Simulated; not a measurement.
# F6Zn2Ni, a composed functional +U: a self-consistent calculation at fixed positions

Program: an electronic-structure code (development build), plane waves with its own PAW datasets. The cell is a known structure type with other elements put in, at an estimated volume. It was generated, and needn't be a real material.

## Input

Lengths are in Å, energies in eV and positions fractional. Keys for the starting density, mixing and convergence are left out.

```yaml
crystal:
  lattice:
    - [5.0904257, 0.0, 0.0]
    - [-2.54521285, 4.40843988, 0.0]
    - [0.0, 0.0, 4.08954088]
  atoms:
    - { symbol: F, position: [0.1626, 0.8374, 0.226] }
    - { symbol: F, position: [0.1626, 0.3252, 0.226] }
    - { symbol: F, position: [0.6748, 0.8374, 0.226] }
    - { symbol: F, position: [0.8374, 0.1626, 0.774] }
    - { symbol: F, position: [0.3252, 0.1626, 0.774] }
    - { symbol: F, position: [0.8374, 0.6748, 0.774] }
    - { symbol: Zn, position: [0.3333, 0.6667, 0.7088] }
    - { symbol: Zn, position: [0.6667, 0.3333, 0.2912] }
    - { symbol: Ni, position: [0.0, 0.0, 0.0] }
kpoints:
  mp_grid: { grid: [4, 4, 5], shift: [0.0, 0.0, 0.5] }
magnetization:
  spin_polarized: false
scf:
  occupations: { method: fermi_dirac }
  lower_state_search: "off"
hamiltonian:
  pseudopotentials: { kind: paw }
  xc: { exchange: r2scan, correlation: pbe }
  hubbard:
    projectors: all-electron-ortho-atomic
    sites: [{ species: Ni, l: d, u_eff: 3.03 }]
basis:
  ecutwfc: 500
```

## Result

- Free energy: -17348.2522 eV per cell, -1927.5836 eV per atom (its zero depends on the PAW datasets)
- Energy extrapolated to zero smearing: -17348.2107 eV per cell
- Valence electrons: 84
- k-points at the start of the run: 27
- Spin: not polarised

Electrons near each atom are the smooth valence density's integral over a sphere (radii in Å: F 0.96, Zn 1.40, Ni 1.38). The spheres may overlap, only waves up to 11 Å⁻¹ are summed, and the values aren't ionic charges.

| Atom | Electrons |
|---|---|
| F 1 | 6.82 |
| F 2 | 6.82 |
| F 3 | 6.82 |
| F 4 | 6.82 |
| F 5 | 6.82 |
| F 6 | 6.82 |
| Zn 7 | 10.56 |
| Zn 8 | 10.56 |
| Ni 9 | 21.52 |

Eigenvalues of the Hubbard occupation matrices (for one spin):

- Ni 9 3d: 0.52 0.52 0.99 0.99 0.99

Long-wave Fourier components of the smooth valence density, as its integral over the cell times exp(-iG·r), in electrons:

| h k l | d, Å | Re | Im |
|---|---|---|---|
| 1 0 0 | 4.408 | 13.0 | 0.00 |
| 0 1 0 | 4.408 | 13.0 | 0.00 |
| 1 -1 0 | 4.408 | 13.0 | 0.00 |
| 0 0 1 | 4.090 | 15.6 | 0.00 |
| 0 1 1 | 2.998 | 11.3 | 0.00 |
| 0 1 -1 | 2.998 | 21.5 | 0.00 |
| 1 0 1 | 2.998 | 21.5 | 0.00 |
| 1 0 -1 | 2.998 | 11.3 | 0.00 |
| 1 -1 1 | 2.998 | 11.4 | 0.00 |
| 1 -1 -1 | 2.998 | 21.5 | 0.00 |
| 1 1 0 | 2.545 | 17.7 | 0.00 |
| 2 -1 0 | 2.545 | 17.7 | 0.00 |
| 1 -2 0 | 2.545 | 17.7 | 0.00 |
| 2 0 0 | 2.204 | -8.96 | 0.00 |

This state isn't known to be the ground state.
